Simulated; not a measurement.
# Hg2Be4F8, r2SCAN: a self-consistent calculation at fixed positions

Program: an electronic-structure code (development build), plane waves with its own PAW datasets. The cell is a known structure type with other elements put in, then strained and with its atoms displaced. It was generated, and needn't be a real material.

## Input

Lengths are in Å, energies in eV and positions fractional. Keys for the starting density, mixing and convergence are left out.

```yaml
crystal:
  lattice:
    - [-0.04096, 4.688138, 4.400694]
    - [4.345103, 0.003849, 4.355886]
    - [4.200445, 4.498671, 0.148507]
  atoms:
    - { symbol: Hg, position: [0.376369, 0.378362, 0.366348] }
    - { symbol: Hg, position: [0.636302, 0.625681, 0.611474] }
    - { symbol: Be, position: [0.999718, 0.00092, 0.002945] }
    - { symbol: Be, position: [0.495846, 7.8e-05, 0.997839] }
    - { symbol: Be, position: [0.986088, 0.998118, 0.500659] }
    - { symbol: Be, position: [0.990723, 0.502832, 0.002249] }
    - { symbol: F, position: [0.21822, 0.215037, 0.238333] }
    - { symbol: F, position: [0.190224, 0.783706, 0.763565] }
    - { symbol: F, position: [0.242504, 0.235466, 0.799906] }
    - { symbol: F, position: [0.770695, 0.190275, 0.774373] }
    - { symbol: F, position: [0.803901, 0.235451, 0.232965] }
    - { symbol: F, position: [0.773704, 0.760542, 0.777197] }
    - { symbol: F, position: [0.234429, 0.817605, 0.223765] }
    - { symbol: F, position: [0.784123, 0.768372, 0.181694] }
kpoints:
  mp_grid: { grid: [4, 4, 4], shift: [0.5, 0.5, 0.5] }
magnetization:
  spin_polarized: false
scf:
  occupations: { method: cold, width: 0.0189 }
  lower_state_search: "off"
hamiltonian:
  pseudopotentials: { kind: paw }
  xc: r2scan
basis:
  ecutwfc: 500
```

## Result

- Free energy: -34507.0559 eV per cell, -2464.7897 eV per atom (its zero depends on the PAW datasets)
- Energy extrapolated to zero smearing: -34507.0559 eV per cell
- Valence electrons: 104
- k-points at the start of the run: 32
- Spin: not polarised

Electrons near each atom are the smooth valence density's integral over a sphere (radii in Å: Hg 1.40, Be 1.31, F 0.96). The spheres may overlap, only waves up to 11 Å⁻¹ are summed, and the values aren't ionic charges.

| Atom | Electrons |
|---|---|
| Hg 1 | 18.78 |
| Hg 2 | 18.78 |
| Be 3 | 1.46 |
| Be 4 | 1.47 |
| Be 5 | 1.60 |
| Be 6 | 1.47 |
| F 7 | 6.73 |
| F 8 | 6.71 |
| F 9 | 6.74 |
| F 10 | 6.73 |
| F 11 | 6.73 |
| F 12 | 6.73 |
| F 13 | 6.74 |
| F 14 | 6.77 |

Long-wave Fourier components of the smooth valence density, as its integral over the cell times exp(-iG·r), in electrons:

| h k l | d, Å | Re | Im |
|---|---|---|---|
| 1 0 0 | 5.165 | -11.2 | 0.95 |
| 1 1 1 | 5.112 | 11.8 | 0.18 |
| 0 1 0 | 5.106 | -11.9 | 0.21 |
| 0 0 1 | 4.886 | -12.4 | -1.45 |
| 1 0 1 | 4.585 | -0.34 | 0.35 |
| 1 1 0 | 4.300 | -0.37 | -0.99 |
| 0 1 1 | 4.290 | 0.68 | 0.64 |
| 2 1 1 | 3.208 | -29.8 | 3.08 |
| 1 -1 0 | 3.201 | 29.5 | -2.99 |
| 1 2 1 | 3.076 | -29.2 | 2.05 |
| 0 1 -1 | 3.069 | 28.5 | -0.56 |
| 1 1 2 | 3.068 | -28.7 | -1.46 |
| 1 0 -1 | 2.999 | 27.6 | -0.91 |
| 2 0 1 | 2.793 | 14.0 | 0.36 |

This state isn't known to be the ground state.
